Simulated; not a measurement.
# Ru3LuHg2, PBEsol: a self-consistent calculation at fixed positions

Program: an electronic-structure code (development build), plane waves with its own PAW datasets. The cell is a known structure type with other elements put in, at an estimated volume. It was generated, and needn't be a real material.

## Input

Lengths are in Å, energies in eV and positions fractional. Keys for the starting density, mixing and convergence are left out.

```yaml
crystal:
  lattice:
    - [3.07916933, 5.33327621, 0.0]
    - [-3.07916933, 5.33327621, 0.0]
    - [0.0, 0.0, 3.41488399]
  atoms:
    - { symbol: Ru, position: [0.5, 0.5, 0.5] }
    - { symbol: Ru, position: [0.5, 0.0, 0.5] }
    - { symbol: Ru, position: [0.0, 0.5, 0.5] }
    - { symbol: Lu, position: [0.0, 0.0, 0.0] }
    - { symbol: Hg, position: [0.3333, 0.3334, 0.0] }
    - { symbol: Hg, position: [0.6666, 0.6667, 0.0] }
kpoints:
  mp_grid: { grid: [4, 4, 5], shift: [0.0, 0.0, 0.0] }
magnetization:
  spin_polarized: false
scf:
  occupations: { method: fermi_dirac }
  lower_state_search: "off"
hamiltonian:
  pseudopotentials: { kind: paw }
  xc: pbesol
basis:
  ecutwfc: 420
```

## Result

- Free energy: -59390.1793 eV per cell, -9898.3632 eV per atom (its zero depends on the PAW datasets)
- Energy extrapolated to zero smearing: -59390.0726 eV per cell
- Valence electrons: 113
- k-points at the start of the run: 21
- Spin: not polarised

Electrons near each atom are the smooth valence density's integral over a sphere (radii in Å: Ru 1.40, Lu 1.40, Hg 1.40). The spheres may overlap, only waves up to 11 Å⁻¹ are summed, and the values aren't ionic charges.

| Atom | Electrons |
|---|---|
| Ru 1 | 15.36 |
| Ru 2 | 15.36 |
| Ru 3 | 15.36 |
| Lu 4 | 22.59 |
| Hg 5 | 19.39 |
| Hg 6 | 19.39 |

Long-wave Fourier components of the smooth valence density, as its integral over the cell times exp(-iG·r), in electrons:

| h k l | d, Å | Re | Im |
|---|---|---|---|
| 0 1 0 | 5.333 | -8.89 | 0.01 |
| 1 0 0 | 5.333 | -8.89 | -0.01 |
| 1 1 0 | 5.333 | -8.89 | 0.00 |
| 0 0 1 | 3.415 | 13.4 | 0.00 |
| 1 -1 0 | 3.079 | 32.8 | 0.02 |
| 1 2 0 | 3.079 | 32.8 | -0.01 |
| 2 1 0 | 3.079 | 32.8 | 0.01 |
| 0 1 1 | 2.876 | 13.9 | 0.00 |
| 0 1 -1 | 2.876 | 13.9 | 0.00 |
| 1 0 1 | 2.876 | 13.9 | 0.00 |
| 1 0 -1 | 2.876 | 13.9 | 0.00 |
| 1 1 1 | 2.876 | 13.9 | 0.00 |
| 1 1 -1 | 2.876 | 13.9 | 0.00 |
| 0 2 0 | 2.667 | 30.4 | 0.01 |

This state isn't known to be the ground state.
